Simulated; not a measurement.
# ScB12, a composed functional: a self-consistent calculation at fixed positions

Program: an electronic-structure code (development build), plane waves with its own PAW datasets. The cell is strained, with displaced atoms. It was generated, and needn't be a real material.

## Input

Lengths are in Å, energies in eV and positions fractional. Keys for the starting density, mixing and convergence are left out.

```yaml
crystal:
  lattice:
    - [-0.073382, 3.786295, 3.800379]
    - [3.789828, -0.090287, 3.817284]
    - [3.729945, 3.743316, -0.030403]
  atoms:
    - { symbol: Sc, position: [0.991026, 0.017335, 0.995219] }
    - { symbol: B, position: [0.834014, 0.498768, 0.487428] }
    - { symbol: B, position: [0.838969, 0.5051, 0.166412] }
    - { symbol: B, position: [0.503491, 0.841604, 0.172117] }
    - { symbol: B, position: [0.489098, 0.838305, 0.52862] }
    - { symbol: B, position: [0.167984, 0.520534, 0.496205] }
    - { symbol: B, position: [0.510016, 0.174667, 0.496501] }
    - { symbol: B, position: [0.501764, 0.145712, 0.840788] }
    - { symbol: B, position: [0.163694, 0.495892, 0.83523] }
    - { symbol: B, position: [0.151544, 0.83424, 0.503872] }
    - { symbol: B, position: [0.519667, 0.472727, 0.833435] }
    - { symbol: B, position: [0.509071, 0.510525, 0.150248] }
    - { symbol: B, position: [0.831489, 0.15888, 0.500589] }
kpoints:
  mp_grid: { grid: [4, 4, 4], shift: [0.5, 0.5, 0.0] }
magnetization:
  spin_polarized: false
scf:
  occupations: { method: fermi_dirac }
  lower_state_search: "off"
hamiltonian:
  pseudopotentials: { kind: paw }
  xc: { exchange: rpbe, correlation: lda }
basis:
  ecutwfc: 420
```

## Result

- Free energy: -4094.7996 eV per cell, -314.9846 eV per atom (its zero depends on the PAW datasets)
- Energy extrapolated to zero smearing: -4094.7744 eV per cell
- Valence electrons: 47
- k-points at the start of the run: 32
- Spin: not polarised

Electrons near each atom are the smooth valence density's integral over a sphere (radii in Å: Sc 1.40, B 1.15). The spheres may overlap, only waves up to 11 Å⁻¹ are summed, and the values aren't ionic charges.

| Atom | Electrons |
|---|---|
| Sc 1 | 9.42 |
| B 2 | 3.36 |
| B 3 | 3.41 |
| B 4 | 3.29 |
| B 5 | 3.17 |
| B 6 | 3.37 |
| B 7 | 3.40 |
| B 8 | 3.39 |
| B 9 | 3.31 |
| B 10 | 3.37 |
| B 11 | 3.35 |
| B 12 | 3.28 |
| B 13 | 3.39 |

Long-wave Fourier components of the smooth valence density, as its integral over the cell times exp(-iG·r), in electrons:

| h k l | d, Å | Re | Im |
|---|---|---|---|
| 0 1 0 | 4.464 | 2.17 | -0.82 |
| 1 0 0 | 4.438 | 2.07 | 1.00 |
| 0 0 1 | 4.371 | 2.07 | 0.43 |
| 1 1 1 | 4.324 | 1.47 | -0.55 |
| 1 1 0 | 3.824 | 7.32 | -0.09 |
| 1 0 1 | 3.808 | 7.04 | 0.35 |
| 0 1 1 | 3.795 | 7.21 | -0.55 |
| 1 -1 0 | 2.736 | 1.60 | 0.45 |
| 0 1 -1 | 2.715 | 1.98 | -1.27 |
| 1 0 -1 | 2.699 | 1.87 | 0.55 |
| 1 2 1 | 2.688 | 2.36 | -0.82 |
| 2 1 1 | 2.682 | 1.74 | 0.25 |
| 1 1 2 | 2.642 | 2.48 | 0.47 |
| 1 -1 1 | 2.326 | 7.51 | 0.91 |

This state isn't known to be the ground state.
